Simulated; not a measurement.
# Pd2Pb4, revPBE +U with spin-orbit coupling: a self-consistent calculation at fixed positions

Program: an electronic-structure code (development build), plane waves with its own PAW datasets. The cell is strained, with displaced atoms. It was generated, and needn't be a real material.

## Input

Lengths are in Å, energies in eV and positions fractional. Keys for the starting density, mixing and convergence are left out.

```yaml
crystal:
  lattice:
    - [-3.42914, 3.342322, 2.750669]
    - [3.473967, -3.353028, 2.815904]
    - [3.365942, 3.28983, -2.763244]
  atoms:
    - { symbol: Pd, position: [0.243659, 0.247281, 0.979092], spin: 1, spin_axis: [0.61672, 0.60277, -0.50629] }
    - { symbol: Pd, position: [0.73826, 0.735303, 0.992507], spin: 1, spin_axis: [0.61672, 0.60277, -0.50629] }
    - { symbol: Pb, position: [0.677962, 0.17873, 0.843656] }
    - { symbol: Pb, position: [0.180094, 0.344836, 0.520701] }
    - { symbol: Pb, position: [0.326969, 0.823818, 0.164974] }
    - { symbol: Pb, position: [0.837309, 0.667679, 0.485386] }
kpoints:
  mp_grid: { grid: [4, 4, 4], shift: [0.5, 0.0, 0.0] }
magnetization:
  noncollinear: true
  spin_orbit: true
scf:
  occupations: { method: fermi_dirac }
hamiltonian:
  pseudopotentials: { kind: paw_fr }
  xc: revpbe
  hubbard:
    projectors: all-electron-ortho-atomic
    sites: [{ species: Pd, l: d, u_eff: 0.87 }]
basis:
  ecutwfc: 420
```

## Result

- Free energy: -61783.6351 eV per cell, -10297.2725 eV per atom (its zero depends on the PAW datasets)
- Energy extrapolated to zero smearing: -61783.5826 eV per cell
- Valence electrons: 92
- k-points at the start of the run: 64
- Spin: spinor wavefunctions, with every site's spin moment under 0.01 μB

Electrons near each atom are the smooth valence density's integral over a sphere (radii in Å: Pd 1.40, Pb 1.40). The spheres may overlap, only waves up to 11 Å⁻¹ are summed, and the values aren't ionic charges.

| Atom | Electrons |
|---|---|
| Pd 1 | 17.48 |
| Pd 2 | 17.48 |
| Pb 3 | 12.16 |
| Pb 4 | 12.18 |
| Pb 5 | 12.14 |
| Pb 6 | 12.15 |

Eigenvalues of the Hubbard occupation matrices (spin and orbital together):

- Pd 1 4d: 0.92 0.92 0.94 0.94 0.94 0.94 0.95 0.95 0.96 0.96
- Pd 2 4d: 0.92 0.92 0.94 0.94 0.94 0.94 0.95 0.95 0.96 0.96

Long-wave Fourier components of the smooth valence density, as the integral over the cell of the density times exp(-iG·r), in electrons:

| h k l | d, Å | Re | Im |
|---|---|---|---|
| 1 -1 0 | 4.806 | 19.4 | 0.06 |
| 0 0 1 | 4.717 | 20.1 | 2.76 |
| 0 1 0 | 4.350 | -2.86 | 0.28 |
| 1 0 -1 | 4.284 | -2.76 | 0.58 |
| 0 1 -1 | 4.271 | -4.18 | -0.29 |
| 1 0 0 | 4.256 | -0.04 | -0.40 |
| 1 -1 -1 | 3.419 | 9.63 | -2.45 |
| 1 -1 1 | 3.316 | 6.72 | 2.93 |
| 1 1 -1 | 2.783 | 5.64 | -1.47 |
| 1 -2 0 | 2.701 | -20.3 | -0.25 |
| 2 -1 -1 | 2.666 | -20.5 | 0.67 |
| 0 1 1 | 2.665 | 21.2 | -0.91 |
| 1 -2 1 | 2.656 | 17.8 | -0.20 |
| 1 0 -2 | 2.638 | 19.3 | 0.61 |

This state isn't known to be the ground state.
